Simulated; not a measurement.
# S6Tl6B2, PBE: a self-consistent calculation at fixed positions

Program: an electronic-structure code (development build), plane waves with its own PAW datasets. The cell is a crystal's, with a point defect. It was generated, and needn't be a real material. It carries a charge of -2 e.

## Input

Lengths are in Å, energies in eV and positions fractional. Keys for the starting density, mixing and convergence are left out.

```yaml
crystal:
  lattice:
    - [5.554603, 0.042285, 0.003049]
    - [0.075334, 9.709951, 0.037416]
    - [-0.961613, 0.0182, 6.683383]
  atoms:
    - { symbol: S, position: [0.682751, 0.24655, 0.448519] }
    - { symbol: S, position: [0.315753, 0.751872, 0.565572] }
    - { symbol: Tl, position: [0.709828, 0.551391, 0.325513] }
    - { symbol: Tl, position: [0.270896, 0.053771, 0.663062] }
    - { symbol: Tl, position: [0.275607, 0.446753, 0.670093] }
    - { symbol: Tl, position: [0.72953, 0.947914, 0.333569] }
    - { symbol: B, position: [0.392886, 0.251271, 0.257372] }
    - { symbol: B, position: [0.607447, 0.744288, 0.744253] }
    - { symbol: S, position: [0.238479, 0.080356, 0.183694] }
    - { symbol: S, position: [0.747123, 0.579809, 0.830791] }
    - { symbol: Tl, position: [0.744416, 0.913925, 0.824662] }
    - { symbol: S, position: [0.227758, 0.410979, 0.164914] }
    - { symbol: Tl, position: [0.815457, 0.251335, 0.952451] }
    - { symbol: S, position: [0.186943, 0.751065, 0.02222] }
kpoints:
  mp_grid: { grid: [4, 2, 3], shift: [0.0, 0.0, 0.5] }
magnetization:
  spin_polarized: false
scf:
  occupations: { method: fermi_dirac }
  lower_state_search: "off"
hamiltonian:
  pseudopotentials: { kind: paw }
  xc: pbe
total_charge: -2
basis:
  ecutwfc: 420
```

## Result

- Free energy: -74375.1415 eV per cell, -5312.5101 eV per atom (its zero depends on the PAW datasets)
- Energy extrapolated to zero smearing: -74375.0634 eV per cell
- Valence electrons: 122
- k-points at the start of the run: 14
- Spin: not polarised

Electrons near each atom are the smooth valence density's integral over a sphere (radii in Å: S 1.32, Tl 1.40, B 1.15). The spheres may overlap, only waves up to 11 Å⁻¹ are summed, and the values aren't ionic charges.

| Atom | Electrons |
|---|---|
| S 1 | 5.39 |
| S 2 | 5.38 |
| Tl 3 | 11.18 |
| Tl 4 | 11.24 |
| Tl 5 | 11.20 |
| Tl 6 | 11.22 |
| B 7 | 3.07 |
| B 8 | 3.43 |
| S 9 | 5.38 |
| S 10 | 5.44 |
| Tl 11 | 11.65 |
| S 12 | 5.44 |
| Tl 13 | 11.22 |
| S 14 | 5.06 |

Long-wave Fourier components of the smooth valence density, as the integral over the cell of the density times exp(-iG·r), in electrons:

| h k l | d, Å | Re | Im |
|---|---|---|---|
| 0 1 0 | 9.709 | 5.63 | -3.35 |
| 0 0 1 | 6.684 | -3.49 | 8.10 |
| 0 1 1 | 5.525 | -2.87 | 0.58 |
| 1 0 0 | 5.498 | -7.87 | 10.7 |
| 0 1 -1 | 5.486 | 4.22 | -7.34 |
| 0 2 0 | 4.854 | 15.0 | 5.26 |
| 1 1 0 | 4.818 | -4.68 | 1.40 |
| 1 -1 0 | 4.751 | 6.49 | 7.64 |
| 1 0 -1 | 4.577 | 2.04 | 7.00 |
| 1 1 -1 | 4.153 | 5.90 | 0.57 |
| 1 -1 -1 | 4.127 | 1.33 | 4.53 |
| 1 0 1 | 3.978 | 20.3 | 7.15 |
| 0 2 1 | 3.942 | -18.1 | 2.07 |
| 0 2 -1 | 3.913 | -9.72 | 3.07 |

This state isn't known to be the ground state.
